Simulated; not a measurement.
# Sr2Sn4Ag4, PBE: a self-consistent calculation at fixed positions

Program: an electronic-structure code (development build), plane waves with its own PAW datasets. The cell is strained, with displaced atoms. It was generated, and needn't be a real material.

## Input

Lengths are in Å, energies in eV and positions fractional. Keys for the starting density, mixing and convergence are left out.

```yaml
crystal:
  lattice:
    - [0.050692, 8.835045, 0.119893]
    - [4.64297, 0.025346, -0.055295]
    - [2.403602, 2.146148, -5.790254]
  atoms:
    - { symbol: Sr, position: [0.997431, 0.022005, 0.995506] }
    - { symbol: Sr, position: [0.491966, 0.006471, 0.003038] }
    - { symbol: Sn, position: [0.174145, 0.367304, 0.267248] }
    - { symbol: Sn, position: [0.688228, 0.360709, 0.239108] }
    - { symbol: Sn, position: [0.321981, 0.610234, 0.756133] }
    - { symbol: Sn, position: [0.798879, 0.617433, 0.781582] }
    - { symbol: Ag, position: [0.373774, 0.247884, 0.503566] }
    - { symbol: Ag, position: [0.883219, 0.260443, 0.481892] }
    - { symbol: Ag, position: [0.115396, 0.720662, 0.514523] }
    - { symbol: Ag, position: [0.614705, 0.762169, 0.530801] }
kpoints:
  mp_grid: { grid: [2, 4, 3], shift: [0.5, 0.0, 0.0] }
magnetization:
  spin_polarized: false
scf:
  occupations: { method: fermi_dirac }
  lower_state_search: "off"
hamiltonian:
  pseudopotentials: { kind: paw }
  xc: pbe
basis:
  ecutwfc: 420
```

## Result

- Free energy: -61549.7068 eV per cell, -6154.9707 eV per atom (its zero depends on the PAW datasets)
- Energy extrapolated to zero smearing: -61549.6474 eV per cell
- Valence electrons: 152
- k-points at the start of the run: 12
- Spin: not polarised

Electrons near each atom are the smooth valence density's integral over a sphere (radii in Å: Sr 1.40, Sn 1.40, Ag 1.40). The spheres may overlap, only waves up to 11 Å⁻¹ are summed, and the values aren't ionic charges.

| Atom | Electrons |
|---|---|
| Sr 1 | 8.04 |
| Sr 2 | 8.04 |
| Sn 3 | 12.48 |
| Sn 4 | 12.46 |
| Sn 5 | 12.45 |
| Sn 6 | 12.46 |
| Ag 7 | 18.21 |
| Ag 8 | 18.24 |
| Ag 9 | 18.19 |
| Ag 10 | 18.27 |

Long-wave Fourier components of the smooth valence density, as its integral over the cell times exp(-iG·r), in electrons:

| h k l | d, Å | Re | Im |
|---|---|---|---|
| 1 0 0 | 8.327 | -0.01 | 0.04 |
| 0 0 1 | 5.790 | -49.1 | 3.18 |
| 1 0 1 | 5.737 | -0.66 | -0.75 |
| 0 1 1 | 4.345 | -21.3 | -0.53 |
| 0 1 0 | 4.273 | -19.1 | -3.49 |
| 2 0 0 | 4.163 | -10.4 | -0.57 |
| 1 0 -1 | 4.148 | -1.43 | 8.53 |
| 2 0 1 | 4.090 | -17.9 | 1.39 |
| 1 1 1 | 4.071 | 4.37 | -5.02 |
| 1 -1 0 | 4.004 | -2.45 | 4.10 |
| 1 -1 -1 | 3.665 | 3.28 | -9.78 |
| 1 1 0 | 3.627 | -4.05 | -1.08 |
| 2 1 1 | 3.218 | -8.25 | 1.34 |
| 2 -1 0 | 3.181 | -8.80 | -0.43 |

This state isn't known to be the ground state.
